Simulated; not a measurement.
# HfGe, r2SCAN: a self-consistent calculation at fixed positions

Program: an electronic-structure code (development build), plane waves with its own PAW datasets. The cell is a known structure type with other elements put in, at an estimated volume. It was generated, and needn't be a real material.

## Input

Lengths are in Å, energies in eV and positions fractional. Keys for the starting density, mixing and convergence are left out.

```yaml
crystal:
  lattice:
    - [0.0, 3.721681, 0.0]
    - [3.721681, 0.0, 0.0]
    - [1.86084, 1.86084, -2.921244]
  atoms:
    - { symbol: Hf, position: [0.414, 0.414, 0.172] }
    - { symbol: Ge, position: [0.0, 0.0, 0.0] }
kpoints:
  mp_grid: { grid: [6, 6, 6], shift: [0.0, 0.0, 0.5] }
magnetization:
  spin_polarized: false
scf:
  occupations: { method: fermi_dirac }
  lower_state_search: "off"
hamiltonian:
  pseudopotentials: { kind: paw }
  xc: r2scan
basis:
  ecutwfc: 500
```

## Result

- Free energy: -20036.5606 eV per cell, -10018.2803 eV per atom (its zero depends on the PAW datasets)
- Energy extrapolated to zero smearing: -20036.5559 eV per cell
- Valence electrons: 40
- k-points at the start of the run: 28
- Spin: not polarised

Electrons near each atom are the smooth valence density's integral over a sphere (radii in Å: Hf 1.40, Ge 1.40). The spheres may overlap, only waves up to 11 Å⁻¹ are summed, and the values aren't ionic charges.

| Atom | Electrons |
|---|---|
| Hf 1 | 24.02 |
| Ge 2 | 13.53 |

Long-wave Fourier components of the smooth valence density, as its integral over the cell times exp(-iG·r), in electrons:

| h k l | d, Å | Re | Im |
|---|---|---|---|
| 0 1 0 | 3.139 | -5.27 | -9.21 |
| 0 1 1 | 3.139 | -5.27 | 9.21 |
| 1 0 0 | 3.139 | -5.27 | -9.21 |
| 1 0 1 | 3.139 | -5.27 | 9.21 |
| 0 0 1 | 2.921 | 17.6 | -15.0 |
| 1 1 1 | 2.632 | 24.7 | 0.00 |
| 1 -1 0 | 2.632 | 24.7 | 0.00 |
| 1 1 2 | 1.955 | 12.7 | -10.4 |
| 1 1 0 | 1.955 | 12.7 | 10.4 |
| 1 -1 1 | 1.955 | 12.7 | -10.4 |
| 1 -1 -1 | 1.955 | 12.7 | 10.4 |
| 0 2 1 | 1.861 | 17.9 | 0.00 |
| 2 0 1 | 1.861 | 17.9 | 0.00 |
| 0 1 2 | 1.726 | 6.82 | 10.1 |

This state isn't known to be the ground state.
